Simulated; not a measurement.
# Hg2I4, a composed functional: a self-consistent calculation at fixed positions

Program: an electronic-structure code (development build), plane waves with its own PAW datasets. The cell matches entry 9014655 of the Crystallography Open Database, at 1.047 times its volume per atom.

## Input

Lengths are in Å, energies in eV and positions fractional. Keys for the starting density, mixing and convergence are left out.

```yaml
crystal:
  lattice:
    - [4.43678444, 0.0, 0.0]
    - [0.0, 4.43678444, 0.0]
    - [0.0, 0.0, 12.6270682]
  atoms:
    - { symbol: Hg, position: [0.25, 0.75, 0.25] }
    - { symbol: Hg, position: [0.75, 0.25, 0.75] }
    - { symbol: I, position: [0.25, 0.25, 0.3898] }
    - { symbol: I, position: [0.25, 0.25, 0.8898] }
    - { symbol: I, position: [0.75, 0.75, 0.6102] }
    - { symbol: I, position: [0.75, 0.75, 0.1102] }
kpoints:
  mp_grid: { grid: [4, 4, 2], shift: [0.0, 0.0, 0.0] }
magnetization:
  spin_polarized: false
scf:
  occupations: { method: fermi_dirac }
  lower_state_search: "off"
hamiltonian:
  pseudopotentials: { kind: paw }
  xc: { exchange: r2scan, correlation: pbe }
basis:
  ecutwfc: 500
```

## Result

- Free energy: -57764.6752 eV per cell, -9627.4459 eV per atom (its zero depends on the PAW datasets)
- Energy extrapolated to zero smearing: -57764.6752 eV per cell
- Valence electrons: 108
- k-points at the start of the run: 12
- Spin: not polarised

Electrons near each atom are the smooth valence density's integral over a sphere (radii in Å: Hg 1.40, I 1.40). The spheres may overlap, only waves up to 11 Å⁻¹ are summed, and the values aren't ionic charges.

| Atom | Electrons |
|---|---|
| Hg 1 | 18.49 |
| Hg 2 | 18.49 |
| I 3 | 15.08 |
| I 4 | 15.08 |
| I 5 | 15.08 |
| I 6 | 15.08 |

Long-wave Fourier components of the smooth valence density, as its integral over the cell times exp(-iG·r), in electrons:

| h k l | d, Å | Re | Im |
|---|---|---|---|
| 0 0 2 | 6.314 | -24.4 | 0.00 |
| 0 1 1 | 4.186 | 30.6 | 0.00 |
| 0 1 -1 | 4.186 | -30.6 | 0.00 |
| 1 0 1 | 4.186 | -30.6 | 0.00 |
| 1 0 -1 | 4.186 | 30.6 | 0.00 |
| 0 1 2 | 3.630 | 45.9 | 0.00 |
| 0 1 -2 | 3.630 | -45.9 | 0.00 |
| 1 0 2 | 3.630 | 45.9 | 0.00 |
| 1 0 -2 | 3.630 | -45.9 | 0.00 |
| 0 0 4 | 3.157 | -13.4 | 0.00 |
| 1 1 0 | 3.137 | -15.9 | 0.00 |
| 1 -1 0 | 3.137 | 15.9 | 0.00 |
| 0 1 3 | 3.054 | -25.5 | 0.00 |
| 0 1 -3 | 3.054 | 25.5 | 0.00 |

This state isn't known to be the ground state.
